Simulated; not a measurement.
# Co2Sb2S2, r2SCAN0: a self-consistent calculation at fixed positions

Program: an electronic-structure code (development build), plane waves with its own PAW datasets. The cell is strained, with displaced atoms. It was generated, and needn't be a real material.

## Input

Lengths are in Å, energies in eV and positions fractional. Keys for the starting density, mixing and convergence are left out.

```yaml
crystal:
  lattice:
    - [4.877561, -0.000694, -0.000725]
    - [-0.000833, 5.859003, 0.003155]
    - [-0.000537, 0.001945, 3.614588]
  atoms:
    - { symbol: Co, position: [0.310002, 0.954586, 0.009638] }
    - { symbol: Co, position: [0.743697, 0.501927, 0.537157] }
    - { symbol: Sb, position: [0.046018, 0.380827, 0.010328] }
    - { symbol: Sb, position: [0.963914, 0.881466, 0.451523] }
    - { symbol: S, position: [0.458514, 0.614143, 0.119801] }
    - { symbol: S, position: [0.543602, 0.132599, 0.486891] }
kpoints:
  mp_grid: { grid: [2, 2, 3], shift: [0, 0, 0] }
magnetization:
  spin_polarized: false
scf:
  occupations: { method: fermi_dirac }
hamiltonian:
  pseudopotentials: { kind: paw }
  xc: r2scan0
basis:
  ecutwfc: 500
```

## Result

The hybrid ran on the mesh above. Its free energy and density were then corrected to a 4×3×5 mesh, by adding the change that an r2SCAN run showed between the two meshes.

- Free energy: -25067.0229 eV per cell, -4177.8371 eV per atom (its zero depends on the PAW datasets)
- Valence electrons: 76
- k-points at the start of the run: 8
- Spin: not polarised

Electrons near each atom are the smooth valence density's integral over a sphere (radii in Å: Co 1.39, Sb 1.40, S 1.32). The spheres may overlap, only waves up to 11 Å⁻¹ are summed, and the values aren't ionic charges.

| Atom | Electrons |
|---|---|
| Co 1 | 17.10 |
| Co 2 | 17.23 |
| Sb 3 | 13.22 |
| Sb 4 | 13.26 |
| S 5 | 5.63 |
| S 6 | 5.44 |

Long-wave Fourier components of the smooth valence density, as the integral over the cell of the density times exp(-iG·r), in electrons:

| h k l | d, Å | Re | Im |
|---|---|---|---|
| 0 1 0 | 5.859 | -1.00 | 4.17 |
| 1 0 0 | 4.878 | 8.47 | 0.37 |
| 1 -1 0 | 3.749 | -5.14 | -20.2 |
| 1 1 0 | 3.748 | -2.77 | -22.3 |
| 0 0 1 | 3.615 | -0.12 | -3.92 |
| 0 1 1 | 3.078 | 11.2 | -9.27 |
| 0 1 -1 | 3.075 | 5.92 | -1.25 |
| 0 2 0 | 2.929 | 24.5 | 18.8 |
| 1 0 -1 | 2.905 | 0.29 | -28.1 |
| 1 0 1 | 2.904 | -6.84 | -30.1 |
| 1 -1 -1 | 2.603 | -18.0 | 16.5 |
| 1 1 1 | 2.602 | -7.03 | -14.1 |
| 1 1 -1 | 2.601 | -13.4 | -10.3 |
| 1 -1 1 | 2.601 | -13.2 | 12.9 |

This state isn't known to be the ground state. Spin polarisation was switched off, and a magnetic state may lie much lower.
